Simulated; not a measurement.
# S6Tl3Co6Fe6Li6P6, PBEsol: a self-consistent calculation at fixed positions

Program: an electronic-structure code (development build), plane waves with its own PAW datasets. The cell is a stack of two films. It was generated, and needn't be a real material.

## Input

Lengths are in Å, energies in eV and positions fractional. Keys for the starting density, mixing and convergence are left out.

```yaml
crystal:
  lattice:
    - [3.734213, 0.002939, 0.000295]
    - [-0.002939, -3.734463, 0.005293]
    - [0.00301, -0.053949, 37.750073]
  atoms:
    - { symbol: S, position: [0.042464, 0.331744, 0.122512] }
    - { symbol: S, position: [0.548184, 0.798179, 0.297088] }
    - { symbol: S, position: [0.032414, 0.296907, 0.469647] }
    - { symbol: S, position: [0.044696, 0.323322, 0.015561] }
    - { symbol: S, position: [0.522071, 0.795041, 0.19001] }
    - { symbol: S, position: [0.040474, 0.286157, 0.365111] }
    - { symbol: Tl, position: [0.521235, 0.801768, 0.071376] }
    - { symbol: Tl, position: [0.031238, 0.298596, 0.243391] }
    - { symbol: Tl, position: [0.531965, 0.801404, 0.416172] }
    - { symbol: Co, position: [0.042277, 0.79851, 0.155813] }
    - { symbol: Co, position: [0.534135, 0.313816, 0.331524] }
    - { symbol: Co, position: [0.051235, 0.799152, 0.503169] }
    - { symbol: Co, position: [0.555032, 0.317735, 0.155983] }
    - { symbol: Co, position: [0.036281, 0.816347, 0.329994] }
    - { symbol: Co, position: [0.512977, 0.298964, 0.504166] }
    - { symbol: Fe, position: [0.633958, 0.198343, 0.60493] }
    - { symbol: Fe, position: [0.647195, 0.215697, 0.762136] }
    - { symbol: Fe, position: [0.632512, 0.199609, 0.917651] }
    - { symbol: Fe, position: [0.112857, 0.715063, 0.602017] }
    - { symbol: Fe, position: [0.139405, 0.695638, 0.761743] }
    - { symbol: Fe, position: [0.13277, 0.705515, 0.917632] }
    - { symbol: Li, position: [0.639398, 0.702923, 0.567173] }
    - { symbol: Li, position: [0.623115, 0.718561, 0.722808] }
    - { symbol: Li, position: [0.628598, 0.694468, 0.879661] }
    - { symbol: Li, position: [0.135924, 0.205686, 0.643409] }
    - { symbol: Li, position: [0.141029, 0.211145, 0.796611] }
    - { symbol: Li, position: [0.147683, 0.209815, 0.955682] }
    - { symbol: P, position: [0.633913, 0.725855, 0.642128] }
    - { symbol: P, position: [0.635781, 0.715177, 0.798289] }
    - { symbol: P, position: [0.636708, 0.695993, 0.957193] }
    - { symbol: P, position: [0.146542, 0.204401, 0.56737] }
    - { symbol: P, position: [0.177196, 0.20581, 0.720567] }
    - { symbol: P, position: [0.132998, 0.21264, 0.880158] }
kpoints:
  mp_grid: { grid: [5, 5, 1], shift: [0.5, 0.5, 0.5] }
magnetization:
  spin_polarized: false
scf:
  occupations: { method: fermi_dirac }
  lower_state_search: "off"
hamiltonian:
  pseudopotentials: { kind: paw }
  xc: pbesol
total_charge: -2
basis:
  ecutwfc: 420
```

## Result

- Free energy: -102094.5872 eV per cell, -3093.7754 eV per atom (its zero depends on the PAW datasets)
- Energy extrapolated to zero smearing: -102094.0282 eV per cell
- Valence electrons: 323
- k-points at the start of the run: 13
- Spin: not polarised

Electrons near each atom are the smooth valence density's integral over a sphere (radii in Å: S 1.32, Tl 1.40, Co 1.39, Fe 1.40, Li 1.40, P 1.39). The spheres may overlap, only waves up to 11 Å⁻¹ are summed, and the values aren't ionic charges.

| Atom | Electrons |
|---|---|
| S 1 | 5.56 |
| S 2 | 5.53 |
| S 3 | 5.50 |
| S 4 | 5.04 |
| S 5 | 5.52 |
| S 6 | 5.53 |
| Tl 7 | 11.19 |
| Tl 8 | 11.23 |
| Tl 9 | 11.22 |
| Co 10 | 17.16 |
| Co 11 | 17.11 |
| Co 12 | 16.69 |
| Co 13 | 17.13 |
| Co 14 | 17.14 |
| Co 15 | 16.69 |
| Fe 16 | 16.32 |
| Fe 17 | 16.25 |
| Fe 18 | 16.23 |
| Fe 19 | 16.32 |
| Fe 20 | 16.24 |
| Fe 21 | 16.23 |
| Li 22 | 3.51 |
| Li 23 | 3.34 |
| Li 24 | 3.34 |
| Li 25 | 3.28 |
| Li 26 | 3.53 |
| Li 27 | 3.55 |
| P 28 | 4.72 |
| P 29 | 4.82 |
| P 30 | 4.57 |
| P 31 | 4.82 |
| P 32 | 4.60 |
| P 33 | 4.76 |

Long-wave Fourier components of the smooth valence density, as its integral over the cell times exp(-iG·r), in electrons:

| h k l | d, Å | Re | Im |
|---|---|---|---|
| 0 0 1 | 37.750 | -22.7 | -4.22 |
| 0 0 2 | 18.875 | -3.58 | -2.32 |
| 0 0 3 | 12.583 | -22.3 | 19.4 |
| 0 0 4 | 9.438 | -16.3 | -5.15 |
| 0 0 5 | 7.550 | -21.3 | 85.7 |
| 0 0 6 | 6.292 | -10.2 | 42.8 |
| 0 0 7 | 5.393 | -51.7 | -96.6 |
| 0 0 8 | 4.719 | 29.4 | -24.1 |
| 0 0 9 | 4.194 | -29.5 | -18.8 |
| 0 0 10 | 3.775 | 5.94 | -28.6 |
| 0 1 0 | 3.734 | -1.29 | 2.26 |
| 1 0 0 | 3.734 | -1.34 | -2.37 |
| 0 1 1 | 3.717 | -2.52 | 1.79 |
| 1 0 1 | 3.716 | -0.48 | 2.36 |

This state isn't known to be the ground state.
